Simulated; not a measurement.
# Ho2Sn6, PBE: a self-consistent calculation at fixed positions

Program: an electronic-structure code (development build), plane waves with its own PAW datasets. The cell is strained, with displaced atoms. It was generated, and needn't be a real material.

## Input

Lengths are in Å, energies in eV and positions fractional. Keys for the starting density, mixing and convergence are left out.

```yaml
crystal:
  lattice:
    - [9.334592, 0.073707, -0.067001]
    - [0.036853, 4.652435, -0.038659]
    - [-0.0335, -0.038659, 4.614373]
  atoms:
    - { symbol: Ho, position: [0.012061, 0.007779, 0.994455], spin: 4.0 }
    - { symbol: Ho, position: [0.493842, 0.009006, 0.017471], spin: 4.0 }
    - { symbol: Sn, position: [0.001752, 0.517618, 0.481278] }
    - { symbol: Sn, position: [0.474088, 0.519677, 0.489924] }
    - { symbol: Sn, position: [0.229585, 0.963521, 0.503582] }
    - { symbol: Sn, position: [0.754544, 0.988214, 0.466105] }
    - { symbol: Sn, position: [0.25447, 0.483575, 0.995842] }
    - { symbol: Sn, position: [0.752493, 0.517941, 0.029356] }
kpoints:
  mp_grid: { grid: [2, 4, 4], shift: [0.5, 0.5, 0.0] }
magnetization:
  spin_polarized: true
scf:
  occupations: { method: gaussian, width: 0.117 }
hamiltonian:
  pseudopotentials: { kind: paw }
  xc: pbe
basis:
  ecutwfc: 420
```

## Result

- Free energy: -58786.9963 eV per cell, -7348.3745 eV per atom (its zero depends on the PAW datasets)
- Energy extrapolated to zero smearing: -58786.9692 eV per cell
- Valence electrons: 126
- k-points at the start of the run: 16
- Spin: collinear
- Total spin moment of the cell: about 6.9 μB

Electrons near each atom are the smooth valence density's integral over a sphere (radii in Å: Ho 1.40, Sn 1.40). The spheres may overlap, only waves up to 11 Å⁻¹ are summed, and the values aren't ionic charges. The spin moments are the program's own, from other spheres that don't overlap.

| Atom | Electrons | Spin moment, μB |
|---|---|---|
| Ho 1 | 18.97 | 3.44 |
| Ho 2 | 18.91 | 3.45 |
| Sn 3 | 12.29 | -0.01 |
| Sn 4 | 12.28 | -0.01 |
| Sn 5 | 12.32 | -0.01 |
| Sn 6 | 12.25 | -0.01 |
| Sn 7 | 12.31 | -0.01 |
| Sn 8 | 12.24 | -0.01 |

Long-wave Fourier components of the smooth valence density, as its integral over the cell times exp(-iG·r), in electrons:

| h k l | d, Å | Re | Im |
|---|---|---|---|
| 1 0 0 | 9.333 | 2.02 | -4.42 |
| 2 0 0 | 4.667 | 11.8 | 0.77 |
| 0 1 0 | 4.652 | 12.2 | 4.09 |
| 0 0 1 | 4.614 | 12.3 | -6.96 |
| 1 1 0 | 4.189 | 1.00 | 0.58 |
| 1 0 -1 | 4.159 | -6.11 | -1.86 |
| 1 -1 0 | 4.137 | 2.09 | -0.18 |
| 1 0 1 | 4.113 | 2.65 | 1.59 |
| 2 1 0 | 3.321 | 12.0 | -8.31 |
| 2 0 -1 | 3.304 | 10.4 | -1.58 |
| 0 1 -1 | 3.303 | 11.0 | -6.32 |
| 2 -1 0 | 3.269 | 11.6 | -3.93 |
| 2 0 1 | 3.258 | 11.4 | -0.80 |
| 0 1 1 | 3.249 | 11.7 | -5.86 |

This state isn't known to be the ground state. An open f shell has many self-consistent states, and a run often ends in a higher one.
